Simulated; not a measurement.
# S, PBE: a self-consistent calculation at fixed positions

Program: an electronic-structure code (development build), plane waves with its own PAW datasets. The system is an isolated atom, molecule or cluster in a periodic box.

## Input

Lengths are in Å, energies in eV and positions fractional. Keys for the starting density, mixing and convergence are left out.

```yaml
crystal:
  lattice:
    - [8.545004, 0.0, 0.0]
    - [0.0, 5.56412, 0.0]
    - [0.0, 0.0, 8.279527]
  atoms:
    - { symbol: S, position: [0.110422, 0.020627, 0.25955] }
kpoints:
  mp_grid: { grid: [1, 1, 1], shift: [0.0, 0.0, 0.0] }
magnetization:
  spin_polarized: false
scf:
  occupations: { method: fermi_dirac }
  lower_state_search: "off"
hamiltonian:
  pseudopotentials: { kind: paw }
  xc: pbe
basis:
  ecutwfc: 420
```

## Result

- Free energy: -898.2949 eV per cell, -898.2949 eV per atom (its zero depends on the PAW datasets)
- Energy extrapolated to zero smearing: -898.1043 eV per cell
- Valence electrons: 6
- k-points at the start of the run: 1
- Spin: not polarised

Electrons near each atom are the smooth valence density's integral over a sphere (radii in Å: S 1.32). The spheres may overlap, only waves up to 11 Å⁻¹ are summed, and the values aren't ionic charges.

| Atom | Electrons |
|---|---|
| S 1 | 4.70 |

Long-wave Fourier components of the smooth valence density, as its integral over the cell times exp(-iG·r), in electrons:

| h k l | d, Å | Re | Im |
|---|---|---|---|
| 1 0 0 | 8.545 | 4.11 | -3.42 |
| 0 0 1 | 8.280 | -0.32 | -5.30 |
| 1 0 1 | 5.946 | -3.25 | -3.46 |
| 1 0 -1 | 5.946 | 2.81 | 3.82 |
| 0 1 0 | 5.564 | 4.59 | -0.60 |
| 1 1 0 | 4.663 | 2.82 | -3.04 |
| 1 -1 0 | 4.663 | 3.50 | -2.22 |
| 0 1 1 | 4.618 | -0.78 | -4.04 |
| 0 1 -1 | 4.618 | 0.29 | 4.11 |
| 2 0 0 | 4.272 | 0.70 | -3.77 |
| 0 0 2 | 4.140 | -3.70 | 0.45 |
| 1 1 1 | 4.063 | -2.85 | -2.34 |
| 1 1 -1 | 4.063 | 2.55 | 2.67 |
| 1 -1 1 | 4.063 | -2.16 | -3.00 |

This state isn't known to be the ground state.
